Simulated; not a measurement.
# ScB12, PBE: a self-consistent calculation at fixed positions

Program: an electronic-structure code (development build), plane waves with its own PAW datasets. The cell is strained, with displaced atoms. It was generated, and needn't be a real material.

## Input

Lengths are in Å, energies in eV and positions fractional. Keys for the starting density, mixing and convergence are left out.

```yaml
crystal:
  lattice:
    - [0.030418, 3.686958, 3.672934]
    - [3.748121, 0.005256, 3.698097]
    - [3.809309, 3.773308, -0.055933]
  atoms:
    - { symbol: Sc, position: [0.986592, 0.983005, 0.029667] }
    - { symbol: B, position: [0.814845, 0.511968, 0.501462] }
    - { symbol: B, position: [0.849357, 0.455226, 0.191518] }
    - { symbol: B, position: [0.464294, 0.848719, 0.186048] }
    - { symbol: B, position: [0.474365, 0.858099, 0.500343] }
    - { symbol: B, position: [0.152866, 0.538211, 0.486992] }
    - { symbol: B, position: [0.50644, 0.176789, 0.476307] }
    - { symbol: B, position: [0.501046, 0.121136, 0.868234] }
    - { symbol: B, position: [0.142282, 0.503146, 0.850025] }
    - { symbol: B, position: [0.115084, 0.864894, 0.515826] }
    - { symbol: B, position: [0.535705, 0.472491, 0.853428] }
    - { symbol: B, position: [0.477345, 0.530117, 0.164526] }
    - { symbol: B, position: [0.853748, 0.175273, 0.4817] }
kpoints:
  mp_grid: { grid: [4, 4, 4], shift: [0.5, 0.5, 0.0] }
magnetization:
  spin_polarized: false
scf:
  occupations: { method: fermi_dirac, width: 0.0162 }
  lower_state_search: "off"
hamiltonian:
  pseudopotentials: { kind: paw }
  xc: pbe
basis:
  ecutwfc: 420
```

## Result

- Free energy: -4006.8168 eV per cell, -308.2167 eV per atom (its zero depends on the PAW datasets)
- Energy extrapolated to zero smearing: -4006.8157 eV per cell
- Valence electrons: 47
- k-points at the start of the run: 32
- Spin: not polarised

Electrons near each atom are the smooth valence density's integral over a sphere (radii in Å: Sc 1.40, B 1.15). The spheres may overlap, only waves up to 11 Å⁻¹ are summed, and the values aren't ionic charges.

| Atom | Electrons |
|---|---|
| Sc 1 | 9.59 |
| B 2 | 3.50 |
| B 3 | 3.57 |
| B 4 | 3.55 |
| B 5 | 3.33 |
| B 6 | 3.41 |
| B 7 | 3.27 |
| B 8 | 3.18 |
| B 9 | 3.14 |
| B 10 | 3.65 |
| B 11 | 3.22 |
| B 12 | 3.57 |
| B 13 | 3.85 |

Long-wave Fourier components of the smooth valence density, as its integral over the cell times exp(-iG·r), in electrons:

| h k l | d, Å | Re | Im |
|---|---|---|---|
| 0 0 1 | 4.391 | 2.01 | -2.87 |
| 1 1 1 | 4.303 | 2.00 | -0.36 |
| 0 1 0 | 4.297 | 3.05 | 0.74 |
| 1 0 0 | 4.257 | 3.12 | 0.73 |
| 0 1 1 | 3.763 | 6.30 | -0.83 |
| 1 0 1 | 3.726 | 5.43 | -0.77 |
| 1 1 0 | 3.713 | 7.54 | 0.55 |
| 1 1 2 | 2.680 | 2.26 | -0.79 |
| 0 1 -1 | 2.659 | 2.44 | 1.09 |
| 1 0 -1 | 2.653 | 2.00 | 0.75 |
| 1 2 1 | 2.632 | 2.29 | 1.38 |
| 1 -1 0 | 2.616 | 1.35 | -0.70 |
| 2 1 1 | 2.602 | 1.00 | 0.65 |
| 0 1 2 | 2.289 | 7.55 | -1.54 |

This state isn't known to be the ground state.
